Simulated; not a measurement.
# NaSn2P2, PBE: a self-consistent calculation at fixed positions

Program: an electronic-structure code (development build), plane waves with its own PAW datasets. The cell is a known structure type with other elements put in, then strained and with its atoms displaced. It was generated, and needn't be a real material.

## Input

Lengths are in Å, energies in eV and positions fractional. Keys for the starting density, mixing and convergence are left out.

```yaml
crystal:
  lattice:
    - [3.910571, 0.037014, -0.066395]
    - [-1.92323, 3.381968, 0.014899]
    - [-2.096975, 1.06649, 9.097725]
  atoms:
    - { symbol: Na, position: [0.978928, 0.987765, 0.999857] }
    - { symbol: Sn, position: [0.160738, 0.749245, 0.622277] }
    - { symbol: Sn, position: [0.756725, 0.210413, 0.368037] }
    - { symbol: P, position: [0.414238, 0.586254, 0.23233] }
    - { symbol: P, position: [0.547057, 0.373908, 0.786371] }
kpoints:
  mp_grid: { grid: [5, 5, 2], shift: [0.5, 0.0, 0.0] }
magnetization:
  spin_polarized: false
scf:
  occupations: { method: methfessel_paxton, width: 0.0158 }
  lower_state_search: "off"
hamiltonian:
  pseudopotentials: { kind: paw }
  xc: pbe
basis:
  ecutwfc: 420
```

## Result

- Free energy: -15047.0219 eV per cell, -3009.4044 eV per atom (its zero depends on the PAW datasets)
- Energy extrapolated to zero smearing: -15047.0219 eV per cell
- Valence electrons: 47
- k-points at the start of the run: 26
- Spin: not polarised

Electrons near each atom are the smooth valence density's integral over a sphere (radii in Å: Na 1.40, Sn 1.40, P 1.39). The spheres may overlap, only waves up to 11 Å⁻¹ are summed, and the values aren't ionic charges.

| Atom | Electrons |
|---|---|
| Na 1 | 8.24 |
| Sn 2 | 12.18 |
| Sn 3 | 12.31 |
| P 4 | 4.52 |
| P 5 | 4.36 |

Long-wave Fourier components of the smooth valence density, as its integral over the cell times exp(-iG·r), in electrons:

| h k l | d, Å | Re | Im |
|---|---|---|---|
| 0 0 1 | 9.066 | -8.04 | -0.59 |
| 0 0 2 | 4.533 | 0.97 | 0.71 |
| 0 1 0 | 3.378 | 5.51 | 0.37 |
| 1 0 0 | 3.375 | 7.91 | 1.77 |
| 1 -1 -1 | 3.346 | 9.36 | 0.81 |
| 1 0 -1 | 3.341 | -7.46 | -2.50 |
| 0 1 1 | 3.290 | -4.85 | -1.47 |
| 1 -1 0 | 3.245 | -6.84 | -1.67 |
| 0 1 -1 | 3.054 | 14.2 | 0.97 |
| 1 -1 -2 | 3.042 | 11.1 | 0.55 |
| 0 0 3 | 3.022 | 16.8 | 1.39 |
| 1 0 1 | 3.011 | 12.0 | 2.98 |
| 1 0 -2 | 2.939 | 24.7 | 4.63 |
| 0 1 2 | 2.870 | 24.7 | 3.42 |

This state isn't known to be the ground state.
